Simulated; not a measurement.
# Yb2Li4, r2SCAN: a self-consistent calculation at fixed positions

Program: an electronic-structure code (development build), plane waves with its own PAW datasets. The cell is a known structure type with other elements put in, at an estimated volume. It was generated, and needn't be a real material.

## Input

Lengths are in Å, energies in eV and positions fractional. Keys for the starting density, mixing and convergence are left out.

```yaml
crystal:
  lattice:
    - [0.0, 3.60930825, 3.60930825]
    - [3.60930825, 0.0, 3.60930825]
    - [3.60930825, 3.60930825, 0.0]
  atoms:
    - { symbol: Yb, position: [0.0, 0.0, 0.0] }
    - { symbol: Yb, position: [0.25, 0.25, 0.25] }
    - { symbol: Li, position: [0.625, 0.625, 0.625] }
    - { symbol: Li, position: [0.125, 0.625, 0.625] }
    - { symbol: Li, position: [0.625, 0.625, 0.125] }
    - { symbol: Li, position: [0.625, 0.125, 0.625] }
kpoints:
  mp_grid: { grid: [4, 4, 4], shift: [0.0, 0.0, 0.0] }
magnetization:
  spin_polarized: true
scf:
  occupations: { method: gaussian, width: 0.0243 }
hamiltonian:
  pseudopotentials: { kind: paw }
  xc: r2scan
basis:
  ecutwfc: 500
```

## Result

- Free energy: -28429.3654 eV per cell, -4738.2276 eV per atom (its zero depends on the PAW datasets)
- Energy extrapolated to zero smearing: -28429.3641 eV per cell
- Valence electrons: 60
- k-points at the start of the run: 8
- Spin: collinear
- Total spin moment of the cell: about 0.2 μB

Electrons near each atom are the smooth valence density's integral over a sphere (radii in Å: Yb 1.40, Li 1.40). The spheres may overlap, only waves up to 11 Å⁻¹ are summed, and the values aren't ionic charges. The spin moments are the program's own, from other spheres that don't overlap.

| Atom | Electrons | Spin moment, μB |
|---|---|---|
| Yb 1 | 22.25 | 0.01 |
| Yb 2 | 22.25 | 0.01 |
| Li 3 | 3.02 | 0.01 |
| Li 4 | 3.02 | 0.01 |
| Li 5 | 3.02 | 0.01 |
| Li 6 | 3.02 | 0.01 |

Long-wave Fourier components of the smooth valence density, as the integral over the cell of the density times exp(-iG·r), in electrons:

| h k l | d, Å | Re | Im |
|---|---|---|---|
| 0 0 1 | 4.168 | 16.0 | -16.0 |
| 0 1 0 | 4.168 | 16.0 | -16.0 |
| 1 0 0 | 4.168 | 16.0 | -16.0 |
| 1 1 1 | 4.168 | 16.0 | 16.0 |
| 0 1 -1 | 2.552 | 29.5 | 0.00 |
| 1 0 -1 | 2.552 | 29.5 | 0.00 |
| 1 1 2 | 2.552 | 29.5 | 0.00 |
| 1 2 1 | 2.552 | 29.5 | 0.00 |
| 1 -1 0 | 2.552 | 29.5 | 0.00 |
| 2 1 1 | 2.552 | 29.5 | 0.00 |
| 0 1 2 | 2.176 | 15.2 | 15.2 |
| 0 2 1 | 2.176 | 15.2 | 15.2 |
| 1 0 2 | 2.176 | 15.2 | 15.2 |
| 1 1 -1 | 2.176 | 15.2 | -15.2 |

This state isn't known to be the ground state.
